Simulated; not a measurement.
# Ga3, a composed functional: a self-consistent calculation at fixed positions

Program: an electronic-structure code (development build), plane waves with its own PAW datasets. The cell is a crystal's, with a point defect. It was generated, and needn't be a real material.

## Input

Lengths are in Å, energies in eV and positions fractional. Keys for the starting density, mixing and convergence are left out.

```yaml
crystal:
  lattice:
    - [0.000961, 3.721349, -0.054143]
    - [3.775966, 0.000961, -0.038017]
    - [1.932279, 1.923557, -4.474418]
  atoms:
    - { symbol: Ga, position: [0.53561, 0.516819, 0.090719] }
    - { symbol: Ga, position: [0.754736, 0.357118, 0.499444] }
    - { symbol: Ga, position: [0.30522, 0.781638, 0.445661] }
kpoints:
  mp_grid: { grid: [5, 5, 4], shift: [0.5, 0.0, 0.5] }
magnetization:
  spin_polarized: false
scf:
  occupations: { method: fermi_dirac }
  lower_state_search: "off"
hamiltonian:
  pseudopotentials: { kind: paw }
  xc: { exchange: r2scan, correlation: pbe }
basis:
  ecutwfc: 500
```

## Result

- Free energy: -11367.3161 eV per cell, -3789.1054 eV per atom (its zero depends on the PAW datasets)
- Energy extrapolated to zero smearing: -11367.2908 eV per cell
- Valence electrons: 39
- k-points at the start of the run: 50
- Spin: not polarised

Electrons near each atom are the smooth valence density's integral over a sphere (radii in Å: Ga 1.40). The spheres may overlap, only waves up to 11 Å⁻¹ are summed, and the values aren't ionic charges.

| Atom | Electrons |
|---|---|
| Ga 1 | 12.04 |
| Ga 2 | 12.13 |
| Ga 3 | 12.24 |

Long-wave Fourier components of the smooth valence density, as its integral over the cell times exp(-iG·r), in electrons:

| h k l | d, Å | Re | Im |
|---|---|---|---|
| 0 0 1 | 4.426 | -11.8 | -9.46 |
| 0 1 1 | 3.498 | -0.09 | 4.09 |
| 1 0 1 | 3.465 | -7.00 | 6.97 |
| 0 1 0 | 3.448 | -13.8 | 2.96 |
| 1 0 0 | 3.395 | -12.4 | 2.69 |
| 1 1 1 | 2.650 | -9.42 | 0.48 |
| 1 -1 0 | 2.650 | -6.63 | -4.79 |
| 0 1 2 | 2.348 | -10.9 | 8.12 |
| 1 0 2 | 2.345 | 1.20 | 8.03 |
| 1 1 2 | 2.309 | 14.3 | -11.5 |
| 0 1 -1 | 2.303 | -5.88 | -4.10 |
| 1 0 -1 | 2.280 | -2.52 | -4.41 |
| 1 -1 1 | 2.280 | 19.4 | 1.25 |
| 1 -1 -1 | 2.267 | 19.6 | 4.25 |

This state isn't known to be the ground state.
